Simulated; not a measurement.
# NS2Cl6SbSe, a composed functional: a self-consistent calculation at fixed positions

Program: an electronic-structure code (development build), plane waves with its own PAW datasets. The cell is a crystal's, with a point defect. It was generated, and needn't be a real material.

## Input

Lengths are in Å, energies in eV and positions fractional. Keys for the starting density, mixing and convergence are left out.

```yaml
crystal:
  lattice:
    - [0.010943, -0.019264, 7.442594]
    - [4.796946, -4.053797, 3.73936]
    - [4.792279, 4.061114, -3.724968]
  atoms:
    - { symbol: "N", position: [0.989823, 0.482198, 0.470411] }
    - { symbol: S, position: [0.193477, 0.287715, 0.698265] }
    - { symbol: S, position: [0.812697, 0.671257, 0.300779] }
    - { symbol: Cl, position: [0.318746, 0.698868, 0.302198] }
    - { symbol: Cl, position: [0.678426, 0.324585, 0.682951] }
    - { symbol: Sb, position: [0.989903, 0.981117, 0.007837] }
    - { symbol: Cl, position: [0.247259, 0.175436, 0.178648] }
    - { symbol: Cl, position: [0.251531, 0.824638, 0.839411] }
    - { symbol: Cl, position: [0.748513, 0.185993, 0.173202] }
    - { symbol: Cl, position: [0.778867, 0.816574, 0.823529] }
    - { symbol: Se, position: [0.318652, 0.992708, 0.487989] }
kpoints:
  mp_grid: { grid: [4, 3, 3], shift: [0.0, 0.5, 0.5] }
magnetization:
  spin_polarized: false
scf:
  occupations: { method: fermi_dirac }
  lower_state_search: "off"
hamiltonian:
  pseudopotentials: { kind: paw }
  xc:
    exchange: { pbe: { weight: 1.0, kappa: 0.988, mu: 0.1091 } }
    correlation: { pbe: { weight: 1.0, beta: 0.0494 } }
basis:
  ecutwfc: 420
```

## Result

- Free energy: -20292.4496 eV per cell, -1844.7681 eV per atom (its zero depends on the PAW datasets)
- Energy extrapolated to zero smearing: -20292.3317 eV per cell
- Valence electrons: 90
- k-points at the start of the run: 19
- Spin: not polarised

Electrons near each atom are the smooth valence density's integral over a sphere (radii in Å: N 1.02, S 1.32, Cl 1.28, Sb 1.40, Se 1.40). The spheres may overlap, only waves up to 11 Å⁻¹ are summed, and the values aren't ionic charges.

| Atom | Electrons |
|---|---|
| N 1 | 5.21 |
| S 2 | 5.31 |
| S 3 | 5.97 |
| Cl 4 | 6.24 |
| Cl 5 | 6.10 |
| Sb 6 | 13.21 |
| Cl 7 | 6.12 |
| Cl 8 | 6.14 |
| Cl 9 | 6.16 |
| Cl 10 | 6.28 |
| Se 11 | 14.80 |

Long-wave Fourier components of the smooth valence density, as its integral over the cell times exp(-iG·r), in electrons:

| h k l | d, Å | Re | Im |
|---|---|---|---|
| 0 0 1 | 6.191 | -2.18 | -2.76 |
| 0 1 0 | 6.181 | 24.6 | 1.29 |
| 1 1 0 | 5.888 | 5.82 | -13.1 |
| 1 0 -1 | 5.871 | 17.8 | 12.8 |
| 1 1 -1 | 5.493 | 23.4 | 15.6 |
| 1 0 0 | 5.465 | 10.2 | -11.5 |
| 0 1 1 | 4.795 | 8.31 | 1.58 |
| 0 1 -1 | 4.048 | 8.39 | 2.64 |
| 2 1 -1 | 3.721 | 18.6 | -5.43 |
| 1 2 0 | 3.614 | 7.84 | -6.65 |
| 1 0 -2 | 3.610 | 4.67 | -10.4 |
| 1 1 1 | 3.610 | 15.4 | 14.3 |
| 1 -1 -1 | 3.598 | 17.5 | 7.55 |
| 1 2 -1 | 3.341 | 9.12 | 15.7 |

This state isn't known to be the ground state.
